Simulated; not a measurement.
# Se4In3, a composed functional: a self-consistent calculation at fixed positions

Program: an electronic-structure code (development build), plane waves with its own PAW datasets. The cell is a known structure type with other elements put in, then strained and with its atoms displaced. It was generated, and needn't be a real material.

## Input

Lengths are in Å, energies in eV and positions fractional. Keys for the starting density, mixing and convergence are left out.

```yaml
crystal:
  lattice:
    - [-0.042179, 5.771265, 0.060355]
    - [5.717209, -0.042179, -0.010762]
    - [2.848531, 2.802764, -5.75408]
  atoms:
    - { symbol: Se, position: [0.378804, 0.443908, 0.708184] }
    - { symbol: Se, position: [0.568675, 0.061882, 0.29627] }
    - { symbol: Se, position: [0.939729, 0.859991, 0.725588] }
    - { symbol: Se, position: [0.135843, 0.615398, 0.298009] }
    - { symbol: In, position: [0.025175, 0.080409, 0.984504] }
    - { symbol: In, position: [0.721104, 0.149471, 0.540371] }
    - { symbol: In, position: [0.488783, 0.489478, 0.97862] }
kpoints:
  mp_grid: { grid: [2, 2, 2], shift: [0, 0, 0] }
magnetization:
  spin_polarized: false
scf:
  occupations: { method: fermi_dirac, width: 0.02 }
hamiltonian:
  pseudopotentials: { kind: paw }
  xc:
    exchange: pbe
    correlation: pbe
    exx: { coeff: 0.179, omega: 0.131 }
basis:
  ecutwfc: 420
```

## Result

The hybrid ran on the mesh above. Its free energy and density were then corrected to a 4×4×3 mesh, by adding the change that a PBE run showed between the two meshes.

- Free energy: -38683.6605 eV per cell, -5526.2372 eV per atom (its zero depends on the PAW datasets)
- Valence electrons: 103
- k-points at the start of the run: 8
- Spin: not polarised

Electrons near each atom are the smooth valence density's integral over a sphere (radii in Å: Se 1.40, In 1.40). The spheres may overlap, only waves up to 11 Å⁻¹ are summed, and the values aren't ionic charges.

| Atom | Electrons |
|---|---|
| Se 1 | 15.22 |
| Se 2 | 15.08 |
| Se 3 | 15.08 |
| Se 4 | 14.87 |
| In 5 | 11.48 |
| In 6 | 11.56 |
| In 7 | 11.54 |

Long-wave Fourier components of the smooth valence density, as its integral over the cell times exp(-iG·r), in electrons:

| h k l | d, Å | Re | Im |
|---|---|---|---|
| 0 0 1 | 5.778 | -3.16 | 5.70 |
| 1 0 0 | 5.206 | -2.57 | -1.23 |
| 0 1 1 | 5.131 | -5.18 | -4.24 |
| 1 0 1 | 5.119 | 0.69 | -3.55 |
| 0 1 0 | 5.117 | 3.08 | -4.16 |
| 1 -1 0 | 4.091 | 7.15 | 8.40 |
| 1 1 1 | 4.032 | 7.38 | -1.16 |
| 1 -1 -1 | 3.367 | 23.8 | -44.4 |
| 1 1 0 | 3.325 | 21.0 | 43.7 |
| 1 -1 1 | 3.312 | 27.0 | 40.8 |
| 1 1 2 | 3.288 | 18.4 | -41.9 |
| 1 0 -1 | 3.235 | 4.54 | -11.4 |
| 0 1 2 | 3.200 | 0.43 | -16.3 |
| 0 1 -1 | 3.189 | -4.62 | 4.75 |

This state isn't known to be the ground state.
